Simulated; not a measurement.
# F4S4Hg6, PBEsol: a self-consistent calculation at fixed positions

Program: an electronic-structure code (development build), plane waves with its own PAW datasets. The cell is strained, with displaced atoms. It was generated, and needn't be a real material.

## Input

Lengths are in Å, energies in eV and positions fractional. Keys for the starting density, mixing and convergence are left out.

```yaml
crystal:
  lattice:
    - [-3.962212, 4.046706, 4.024624]
    - [3.967726, -4.161811, 4.145243]
    - [4.165822, 4.365422, -4.139729]
  atoms:
    - { symbol: F, position: [0.0621, 0.083136, 0.065292] }
    - { symbol: F, position: [0.510862, 0.980758, 0.412705] }
    - { symbol: F, position: [0.420162, 0.506485, 0.991228] }
    - { symbol: F, position: [0.002042, 0.410459, 0.474918] }
    - { symbol: S, position: [0.605555, 0.595892, 0.640992] }
    - { symbol: S, position: [0.498171, 0.99511, 0.937557] }
    - { symbol: S, position: [0.888111, 0.463923, 0.972321] }
    - { symbol: S, position: [0.010376, 0.936845, 0.477901] }
    - { symbol: Hg, position: [0.277195, 0.577485, 0.346688] }
    - { symbol: Hg, position: [0.778871, 0.949916, 0.197405] }
    - { symbol: Hg, position: [0.339283, 0.286985, 0.603136] }
    - { symbol: Hg, position: [0.11862, 0.748098, 0.914951] }
    - { symbol: Hg, position: [0.58628, 0.334243, 0.284607] }
    - { symbol: Hg, position: [0.931588, 0.1941, 0.775276] }
kpoints:
  mp_grid: { grid: [3, 3, 3], shift: [0.0, 0.0, 0.0] }
magnetization:
  spin_polarized: false
scf:
  occupations: { method: tetrahedron }
  lower_state_search: "off"
hamiltonian:
  pseudopotentials: { kind: paw }
  xc: pbesol
basis:
  ecutwfc: 420
```

## Result

- Free energy: -88747.2690 eV per cell, -6339.0906 eV per atom (its zero depends on the PAW datasets)
- Valence electrons: 172
- k-points at the start of the run: 14
- Spin: not polarised

Electrons near each atom are the smooth valence density's integral over a sphere (radii in Å: F 0.96, S 1.32, Hg 1.40). The spheres may overlap, only waves up to 11 Å⁻¹ are summed, and the values aren't ionic charges.

| Atom | Electrons |
|---|---|
| F 1 | 6.61 |
| F 2 | 6.59 |
| F 3 | 6.60 |
| F 4 | 6.60 |
| S 5 | 5.38 |
| S 6 | 5.20 |
| S 7 | 5.53 |
| S 8 | 5.43 |
| Hg 9 | 18.36 |
| Hg 10 | 18.64 |
| Hg 11 | 18.72 |
| Hg 12 | 18.50 |
| Hg 13 | 18.46 |
| Hg 14 | 18.72 |

Long-wave Fourier components of the smooth valence density, as its integral over the cell times exp(-iG·r), in electrons:

| h k l | d, Å | Re | Im |
|---|---|---|---|
| 0 0 1 | 5.990 | -2.31 | -12.3 |
| 0 1 -1 | 5.940 | 4.99 | 20.8 |
| 1 0 0 | 5.777 | 4.70 | -10.0 |
| 0 1 0 | 5.768 | -5.12 | -19.4 |
| 1 0 -1 | 5.754 | 7.25 | -13.6 |
| 1 -1 0 | 5.702 | 5.87 | 18.1 |
| 1 -1 1 | 4.201 | -2.31 | -2.43 |
| 1 1 -1 | 4.084 | -10.6 | 3.50 |
| 1 -1 -1 | 4.063 | -11.6 | -5.58 |
| 0 1 -2 | 3.485 | 12.6 | 30.7 |
| 1 0 1 | 3.421 | 30.3 | 29.2 |
| 1 0 -2 | 3.406 | -7.30 | -33.4 |
| 1 1 -2 | 3.403 | -14.9 | -30.7 |
| 0 1 1 | 3.380 | 22.0 | 18.4 |

This state isn't known to be the ground state.
